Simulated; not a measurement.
# As2Cu6S8, r2SCAN: a self-consistent calculation at fixed positions

Program: an electronic-structure code (development build), plane waves with its own PAW datasets. The cell is a slab in vacuum. It was generated, and needn't be a real material.

## Input

Lengths are in Å, energies in eV and positions fractional. Keys for the starting density, mixing and convergence are left out.

```yaml
crystal:
  lattice:
    - [6.582733, 0.0, 0.0]
    - [0.02643, 7.549698, 0.0]
    - [0.0, 0.0, 21.10558528]
  atoms:
    - { symbol: As, position: [0.829292, 0.995153, 0.59691698] }
    - { symbol: As, position: [0.178826, 0.510878, 0.44926738] }
    - { symbol: Cu, position: [0.175384, 0.999803, 0.44788103] }
    - { symbol: Cu, position: [0.841694, 0.497424, 0.59590592] }
    - { symbol: Cu, position: [0.333597, 0.248823, 0.59597573] }
    - { symbol: Cu, position: [0.670817, 0.253079, 0.44380527] }
    - { symbol: Cu, position: [0.656219, 0.758822, 0.44135682] }
    - { symbol: Cu, position: [0.330213, 0.755307, 0.59726301] }
    - { symbol: S, position: [0.830928, 0.001487, 0.402737] }
    - { symbol: S, position: [0.172608, 0.507396, 0.55730937] }
    - { symbol: S, position: [0.144139, 0.002411, 0.56647568] }
    - { symbol: S, position: [0.852222, 0.496404, 0.41159857] }
    - { symbol: S, position: [0.324527, 0.245728, 0.40816608] }
    - { symbol: S, position: [0.67269, 0.246335, 0.56419611] }
    - { symbol: S, position: [0.660194, 0.749264, 0.55900947] }
    - { symbol: S, position: [0.349446, 0.742728, 0.4110799] }
kpoints:
  mp_grid: { grid: [3, 3, 1], shift: [0.0, 0.0, 0.0] }
magnetization:
  spin_polarized: false
scf:
  occupations: { method: fermi_dirac }
  lower_state_search: "off"
hamiltonian:
  pseudopotentials: { kind: paw }
  xc: r2scan
efield:
  axis: 3
  dipole_correction: true
  amplitude: -0.223
basis:
  ecutwfc: 500
```

## Result

- Free energy: -56763.1883 eV per cell, -3547.6993 eV per atom (its zero depends on the PAW datasets)
- Energy extrapolated to zero smearing: -56763.0523 eV per cell
- Valence electrons: 192
- k-points at the start of the run: 5
- Spin: not polarised

Electrons near each atom are the smooth valence density's integral over a sphere (radii in Å: As 1.40, Cu 1.40, S 1.32). The spheres may overlap, only waves up to 11 Å⁻¹ are summed, and the values aren't ionic charges.

| Atom | Electrons |
|---|---|
| As 1 | 14.22 |
| As 2 | 14.20 |
| Cu 3 | 18.46 |
| Cu 4 | 18.45 |
| Cu 5 | 18.44 |
| Cu 6 | 18.47 |
| Cu 7 | 18.66 |
| Cu 8 | 18.50 |
| S 9 | 5.19 |
| S 10 | 5.44 |
| S 11 | 5.49 |
| S 12 | 5.28 |
| S 13 | 5.24 |
| S 14 | 5.40 |
| S 15 | 5.37 |
| S 16 | 5.43 |

Long-wave Fourier components of the smooth valence density, as its integral over the cell times exp(-iG·r), in electrons:

| h k l | d, Å | Re | Im |
|---|---|---|---|
| 0 0 1 | 21.106 | -168 | 12.7 |
| 0 0 2 | 10.553 | 104 | -16.5 |
| 0 1 0 | 7.550 | 1.60 | 1.02 |
| 0 1 1 | 7.109 | -1.25 | -4.41 |
| 0 1 -1 | 7.109 | -1.80 | 2.60 |
| 0 0 3 | 7.035 | -23.0 | 6.48 |
| 1 0 0 | 6.583 | -5.13 | -1.44 |
| 1 0 1 | 6.284 | 8.75 | 2.49 |
| 1 0 -1 | 6.284 | 0.42 | 0.10 |
| 0 1 2 | 6.140 | 0.81 | 6.85 |
| 0 1 -2 | 6.140 | 2.06 | -5.71 |
| 1 0 2 | 5.585 | -10.0 | -3.25 |
| 1 0 -2 | 5.585 | 4.01 | 1.46 |
| 0 0 4 | 5.276 | -47.9 | 15.7 |

This state isn't known to be the ground state.
